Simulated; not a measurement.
# Bi3Ba2, r2SCAN: a self-consistent calculation at fixed positions

Program: an electronic-structure code (development build), plane waves with its own PAW datasets. The cell is strained, with displaced atoms. It was generated, and needn't be a real material.

## Input

Lengths are in Å, energies in eV and positions fractional. Keys for the starting density, mixing and convergence are left out.

```yaml
crystal:
  lattice:
    - [-2.241467, 3.825359, 4.768743]
    - [4.641105, -0.003958, 0.079521]
    - [2.234905, 3.99211, -4.905369]
  atoms:
    - { symbol: Bi, position: [0.038869, 0.076016, 0.93523] }
    - { symbol: Bi, position: [0.757062, 0.588325, 0.71923] }
    - { symbol: Bi, position: [0.343372, 0.492365, 0.289779] }
    - { symbol: Ba, position: [0.74436, 0.220928, 0.327268] }
    - { symbol: Ba, position: [0.253675, 0.778573, 0.720754] }
kpoints:
  mp_grid: { grid: [3, 4, 3], shift: [0.0, 0.0, 0.5] }
magnetization:
  spin_polarized: false
scf:
  occupations: { method: fermi_dirac }
  lower_state_search: "off"
hamiltonian:
  pseudopotentials: { kind: paw }
  xc: r2scan
basis:
  ecutwfc: 500
```

## Result

- Free energy: -49164.5690 eV per cell, -9832.9138 eV per atom (its zero depends on the PAW datasets)
- Energy extrapolated to zero smearing: -49164.5306 eV per cell
- Valence electrons: 65
- k-points at the start of the run: 19
- Spin: not polarised

Electrons near each atom are the smooth valence density's integral over a sphere (radii in Å: Bi 1.40, Ba 1.40). The spheres may overlap, only waves up to 11 Å⁻¹ are summed, and the values aren't ionic charges.

| Atom | Electrons |
|---|---|
| Bi 1 | 12.97 |
| Bi 2 | 13.05 |
| Bi 3 | 12.97 |
| Ba 4 | 7.41 |
| Ba 5 | 7.48 |

Long-wave Fourier components of the smooth valence density, as its integral over the cell times exp(-iG·r), in electrons:

| h k l | d, Å | Re | Im |
|---|---|---|---|
| 0 0 1 | 6.203 | 1.23 | 5.87 |
| 1 0 0 | 5.995 | 5.31 | -1.05 |
| 1 0 -1 | 4.872 | 19.6 | -15.3 |
| 0 1 0 | 4.245 | -8.35 | 0.25 |
| 1 -1 -1 | 4.135 | -7.49 | -0.82 |
| 1 -1 0 | 3.990 | 10.9 | 1.63 |
| 0 1 1 | 3.988 | -1.41 | 1.24 |
| 1 0 1 | 3.907 | 2.67 | 6.34 |
| 0 1 -1 | 3.161 | 19.9 | -7.27 |
| 1 1 0 | 3.103 | 12.8 | -5.13 |
| 0 0 2 | 3.101 | -14.7 | 8.45 |
| 1 -1 -2 | 3.069 | 10.6 | -2.52 |
| 1 0 -2 | 3.037 | 5.48 | -4.70 |
| 2 -1 -1 | 3.018 | 22.5 | -5.39 |

This state isn't known to be the ground state.
